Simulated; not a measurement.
# CdS4Mo, r2SCAN0: a self-consistent calculation at fixed positions

Program: an electronic-structure code (development build), plane waves with its own PAW datasets. The cell is a known structure type with other elements put in, at an estimated volume. It was generated, and needn't be a real material.

## Input

Lengths are in Å, energies in eV and positions fractional. Keys for the starting density, mixing and convergence are left out.

```yaml
crystal:
  lattice:
    - [0.0, 0.0, 4.249673]
    - [5.633516, -5.633516, 2.124837]
    - [5.633516, 5.633516, -2.124837]
  atoms:
    - { symbol: Cd, position: [0.0, 0.0, 0.0] }
    - { symbol: S, position: [0.424, 0.014, 0.282] }
    - { symbol: S, position: [0.562, 0.282, 0.986] }
    - { symbol: S, position: [0.156, 0.986, 0.718] }
    - { symbol: S, position: [0.858, 0.718, 0.014] }
    - { symbol: Mo, position: [0.75, 0.5, 0.5], spin: 2.0 }
kpoints:
  mp_grid: { grid: [5, 3, 3], shift: [0, 0, 0] }
magnetization:
  spin_polarized: true
scf:
  occupations: { method: cold, width: 0.062 }
hamiltonian:
  pseudopotentials: { kind: paw }
  xc: r2scan0
basis:
  ecutwfc: 500
```

## Result

- Free energy: -16846.4631 eV per cell, -2807.7438 eV per atom (its zero depends on the PAW datasets)
- Energy extrapolated to zero smearing: -16846.4629 eV per cell
- Valence electrons: 58
- k-points at the start of the run: 23
- Spin: collinear
- Total spin moment of the cell: about 0.0 μB

Electrons near each atom are the smooth valence density's integral over a sphere (radii in Å: Cd 1.40, S 1.32, Mo 1.40). The spheres may overlap, only waves up to 11 Å⁻¹ are summed, and the values aren't ionic charges. The spin moments are the program's own, from other spheres that don't overlap.

| Atom | Electrons | Spin moment, μB |
|---|---|---|
| Cd 1 | 18.71 | -0.01 |
| S 2 | 4.90 | -0.94 |
| S 3 | 4.90 | -0.95 |
| S 4 | 4.90 | -0.94 |
| S 5 | 4.90 | -0.95 |
| Mo 6 | 12.16 | 4.89 |

Long-wave Fourier components of the smooth valence density, as its integral over the cell times exp(-iG·r), in electrons:

| h k l | d, Å | Re | Im |
|---|---|---|---|
| 0 1 0 | 7.967 | 14.8 | 0.00 |
| 0 0 1 | 7.967 | 14.8 | 0.00 |
| 0 1 1 | 5.633 | 24.9 | 0.00 |
| 0 1 -1 | 5.633 | 24.9 | 0.00 |
| 0 2 0 | 3.983 | 25.7 | 0.00 |
| 0 0 2 | 3.983 | 25.7 | 0.00 |
| 1 0 -1 | 3.976 | 13.3 | -9.18 |
| 1 1 0 | 3.976 | 13.3 | -9.18 |
| 1 1 -1 | 3.976 | 13.3 | 9.17 |
| 1 0 0 | 3.976 | 13.3 | 9.17 |
| 0 1 2 | 3.563 | -0.08 | 0.00 |
| 0 2 1 | 3.563 | -2.68 | 0.00 |
| 0 1 -2 | 3.563 | -2.69 | 0.00 |
| 0 2 -1 | 3.563 | -0.07 | 0.00 |

This state isn't known to be the ground state.
